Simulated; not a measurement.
# P2, r2SCAN: a self-consistent calculation at fixed positions

Program: an electronic-structure code (development build), plane waves with its own PAW datasets. The system is an isolated atom, molecule or cluster in a periodic box.

## Input

Lengths are in Å, energies in eV and positions fractional. Keys for the starting density, mixing and convergence are left out.

```yaml
crystal:
  lattice:
    - [9.334269, 0.0, 0.0]
    - [0.0, 11.182839, 0.0]
    - [0.0, 0.0, 10.529957]
  atoms:
    - { symbol: P, position: [0.700445, 0.887707, 0.38141] }
    - { symbol: P, position: [0.719169, 0.891632, 0.586264] }
kpoints:
  mp_grid: { grid: [1, 1, 1], shift: [0.0, 0.0, 0.0] }
magnetization:
  spin_polarized: false
scf:
  occupations: { method: fermi_dirac }
  lower_state_search: "off"
hamiltonian:
  pseudopotentials: { kind: paw }
  xc: r2scan
basis:
  ecutwfc: 500
```

## Result

- Free energy: -1515.4870 eV per cell, -757.7435 eV per atom (its zero depends on the PAW datasets)
- Energy extrapolated to zero smearing: -1515.4870 eV per cell
- Valence electrons: 10
- k-points at the start of the run: 1
- Spin: not polarised

Electrons near each atom are the smooth valence density's integral over a sphere (radii in Å: P 1.39). The spheres may overlap, only waves up to 11 Å⁻¹ are summed, and the values aren't ionic charges.

| Atom | Electrons |
|---|---|
| P 1 | 4.09 |
| P 2 | 4.09 |

Long-wave Fourier components of the smooth valence density, as its integral over the cell times exp(-iG·r), in electrons:

| h k l | d, Å | Re | Im |
|---|---|---|---|
| 0 1 0 | 11.183 | 7.10 | 5.89 |
| 0 0 1 | 10.530 | -7.34 | -0.75 |
| 1 0 0 | 9.334 | -2.22 | 8.61 |
| 0 1 1 | 7.666 | -4.72 | -4.81 |
| 0 1 -1 | 7.666 | -5.69 | -3.83 |
| 1 1 0 | 7.166 | -6.66 | 4.80 |
| 1 -1 0 | 7.166 | 3.51 | 7.43 |
| 1 0 1 | 6.985 | 2.18 | -5.89 |
| 1 0 -1 | 6.985 | 1.03 | -6.76 |
| 1 1 1 | 5.924 | 4.97 | -2.87 |
| 1 1 -1 | 5.924 | 4.76 | -4.23 |
| 1 -1 1 | 5.924 | -1.95 | -5.52 |
| 1 -1 -1 | 5.924 | -3.23 | -5.36 |
| 0 2 0 | 5.591 | 1.33 | 7.15 |

This state isn't known to be the ground state.
